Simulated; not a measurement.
# BaMnO3, r2SCAN: a self-consistent calculation at fixed positions

Program: an electronic-structure code (development build), plane waves with its own PAW datasets. The cell is a known structure type with other elements put in, at an estimated volume. It was generated, and needn't be a real material.

## Input

Lengths are in Å, energies in eV and positions fractional. Keys for the starting density, mixing and convergence are left out.

```yaml
crystal:
  lattice:
    - [3.97468214, 0.0, 0.0]
    - [0.0, 3.97468214, 0.0]
    - [0.0, 0.0, 3.99276801]
  atoms:
    - { symbol: Ba, position: [0.0, 0.0, 0.0] }
    - { symbol: Mn, position: [0.5, 0.5, 0.49] }
    - { symbol: O, position: [0.5, 0.5, 0.019] }
    - { symbol: O, position: [0.5, 0.0, 0.517] }
    - { symbol: O, position: [0.0, 0.5, 0.517] }
kpoints:
  mp_grid: { grid: [5, 5, 5], shift: [0.0, 0.0, 0.0] }
magnetization:
  spin_polarized: false
scf:
  occupations: { method: fermi_dirac }
  lower_state_search: "off"
hamiltonian:
  pseudopotentials: { kind: paw }
  xc: r2scan
basis:
  ecutwfc: 500
```

## Result

- Free energy: -11576.8525 eV per cell, -2315.3705 eV per atom (its zero depends on the PAW datasets)
- Energy extrapolated to zero smearing: -11576.7524 eV per cell
- Valence electrons: 43
- k-points at the start of the run: 18
- Spin: not polarised

Electrons near each atom are the smooth valence density's integral over a sphere (radii in Å: Ba 1.40, Mn 1.40, O 0.95). The spheres may overlap, only waves up to 11 Å⁻¹ are summed, and the values aren't ionic charges.

| Atom | Electrons |
|---|---|
| Ba 1 | 7.43 |
| Mn 2 | 15.11 |
| O 3 | 5.66 |
| O 4 | 5.66 |
| O 5 | 5.66 |

Long-wave Fourier components of the smooth valence density, as the integral over the cell of the density times exp(-iG·r), in electrons:

| h k l | d, Å | Re | Im |
|---|---|---|---|
| 0 0 1 | 3.993 | -11.6 | -0.27 |
| 0 1 0 | 3.975 | -11.6 | 0.00 |
| 1 0 0 | 3.975 | -11.6 | 0.00 |
| 0 1 1 | 2.817 | 8.53 | 1.15 |
| 0 1 -1 | 2.817 | 8.53 | -1.15 |
| 1 0 1 | 2.817 | 8.53 | 1.15 |
| 1 0 -1 | 2.817 | 8.53 | -1.15 |
| 1 1 0 | 2.811 | 8.49 | 0.00 |
| 1 -1 0 | 2.811 | 8.49 | 0.00 |
| 1 1 1 | 2.298 | 4.01 | -1.76 |
| 1 1 -1 | 2.298 | 4.01 | 1.76 |
| 1 -1 1 | 2.298 | 4.01 | -1.76 |
| 1 -1 -1 | 2.298 | 4.01 | 1.76 |
| 0 0 2 | 1.996 | 17.0 | -1.06 |

This state isn't known to be the ground state. Spin polarisation was switched off, and a magnetic state may lie much lower.
